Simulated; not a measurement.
# Gd4Si4, PBE: a self-consistent calculation at fixed positions

Program: an electronic-structure code (development build), plane waves with its own PAW datasets. The cell is strained, with displaced atoms. It was generated, and needn't be a real material.

## Input

Lengths are in Å, energies in eV and positions fractional. Keys for the starting density, mixing and convergence are left out.

```yaml
crystal:
  lattice:
    - [8.05414, 0.018385, 0.003112]
    - [0.008896, 3.88711, -0.030386]
    - [0.002245, -0.045311, 5.76723]
  atoms:
    - { symbol: Gd, position: [0.16882, 0.253569, 0.37378] }
    - { symbol: Gd, position: [0.319161, 0.753151, 0.877496] }
    - { symbol: Gd, position: [0.689839, 0.242994, 0.114839] }
    - { symbol: Gd, position: [0.81683, 0.749904, 0.615891] }
    - { symbol: Si, position: [0.53813, 0.218366, 0.628893] }
    - { symbol: Si, position: [0.953911, 0.772284, 0.126457] }
    - { symbol: Si, position: [0.042572, 0.252535, 0.854586] }
    - { symbol: Si, position: [0.455988, 0.742327, 0.3709] }
kpoints:
  mp_grid: { grid: [3, 5, 3], shift: [0.0, 0.5, 0.0] }
magnetization:
  spin_polarized: false
scf:
  occupations: { method: fermi_dirac }
  lower_state_search: "off"
hamiltonian:
  pseudopotentials: { kind: paw }
  xc: pbe
basis:
  ecutwfc: 420
```

## Result

- Free energy: -39849.8528 eV per cell, -4981.2316 eV per atom (its zero depends on the PAW datasets)
- Energy extrapolated to zero smearing: -39848.2059 eV per cell
- Valence electrons: 88
- k-points at the start of the run: 23
- Spin: not polarised

Electrons near each atom are the smooth valence density's integral over a sphere (radii in Å: Gd 1.40, Si 1.40). The spheres may overlap, only waves up to 11 Å⁻¹ are summed, and the values aren't ionic charges.

| Atom | Electrons |
|---|---|
| Gd 1 | 15.88 |
| Gd 2 | 15.88 |
| Gd 3 | 15.89 |
| Gd 4 | 15.89 |
| Si 5 | 3.38 |
| Si 6 | 3.40 |
| Si 7 | 3.36 |
| Si 8 | 3.35 |

Long-wave Fourier components of the smooth valence density, as its integral over the cell times exp(-iG·r), in electrons:

| h k l | d, Å | Re | Im |
|---|---|---|---|
| 1 0 0 | 8.054 | 1.72 | 0.99 |
| 0 0 1 | 5.767 | 0.12 | 0.06 |
| 1 0 1 | 4.691 | -10.5 | -1.75 |
| 1 0 -1 | 4.687 | -11.2 | 1.43 |
| 2 0 0 | 4.027 | -26.3 | -0.18 |
| 0 1 0 | 3.887 | 1.10 | 0.04 |
| 1 1 0 | 3.507 | 0.07 | -0.93 |
| 1 -1 0 | 3.494 | -0.99 | 2.31 |
| 2 0 1 | 3.303 | -23.4 | 0.60 |
| 2 0 -1 | 3.300 | 19.9 | 1.22 |
| 0 1 -1 | 3.247 | 27.2 | -0.86 |
| 0 1 1 | 3.200 | -25.6 | -0.65 |
| 1 1 -1 | 3.015 | 27.4 | 0.19 |
| 1 -1 1 | 3.008 | -25.5 | -0.70 |

This state isn't known to be the ground state.
